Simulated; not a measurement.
# CdIrSb3, BLYP: a self-consistent calculation at fixed positions

Program: an electronic-structure code (development build), plane waves with its own PAW datasets. The cell is a known structure type with other elements put in, at an estimated volume. It was generated, and needn't be a real material.

## Input

Lengths are in Å, energies in eV and positions fractional. Keys for the starting density, mixing and convergence are left out.

```yaml
crystal:
  lattice:
    - [4.757321, 0.0, 0.0]
    - [0.0, 4.757321, 0.0]
    - [0.0, 0.0, 4.757321]
  atoms:
    - { symbol: Cd, position: [0.0, 0.0, 0.0] }
    - { symbol: Ir, position: [0.5, 0.5, 0.5] }
    - { symbol: Sb, position: [0.0, 0.0, 0.5] }
    - { symbol: Sb, position: [0.5, 0.0, 0.0] }
    - { symbol: Sb, position: [0.0, 0.5, 0.0] }
kpoints:
  mp_grid: { grid: [4, 4, 4], shift: [0.5, 0.5, 0.5] }
magnetization:
  spin_polarized: false
scf:
  occupations: { method: gaussian, width: 0.0215 }
  lower_state_search: "off"
hamiltonian:
  pseudopotentials: { kind: paw }
  xc: blyp
basis:
  ecutwfc: 420
```

## Result

- Free energy: -39722.6114 eV per cell, -7944.5223 eV per atom (its zero depends on the PAW datasets)
- Energy extrapolated to zero smearing: -39722.6114 eV per cell
- Valence electrons: 82
- k-points at the start of the run: 4
- Spin: not polarised

Electrons near each atom are the smooth valence density's integral over a sphere (radii in Å: Cd 1.40, Ir 1.40, Sb 1.40). The spheres may overlap, only waves up to 11 Å⁻¹ are summed, and the values aren't ionic charges.

| Atom | Electrons |
|---|---|
| Cd 1 | 20.16 |
| Ir 2 | 15.59 |
| Sb 3 | 13.38 |
| Sb 4 | 13.38 |
| Sb 5 | 13.38 |

Long-wave Fourier components of the smooth valence density, as its integral over the cell times exp(-iG·r), in electrons:

| h k l | d, Å | Re | Im |
|---|---|---|---|
| 0 0 1 | 4.757 | 14.8 | 0.00 |
| 0 1 0 | 4.757 | 14.8 | 0.00 |
| 1 0 0 | 4.757 | 14.8 | 0.00 |
| 0 1 1 | 3.364 | 15.8 | 0.00 |
| 0 1 -1 | 3.364 | 15.8 | 0.00 |
| 1 0 1 | 3.364 | 15.8 | 0.00 |
| 1 0 -1 | 3.364 | 15.8 | 0.00 |
| 1 1 0 | 3.364 | 15.8 | 0.00 |
| 1 -1 0 | 3.364 | 15.8 | 0.00 |
| 1 1 1 | 2.747 | -21.1 | 0.00 |
| 1 1 -1 | 2.747 | -21.1 | 0.00 |
| 1 -1 1 | 2.747 | -21.1 | 0.00 |
| 1 -1 -1 | 2.747 | -21.1 | 0.00 |
| 0 0 2 | 2.379 | 40.1 | 0.00 |

This state isn't known to be the ground state.
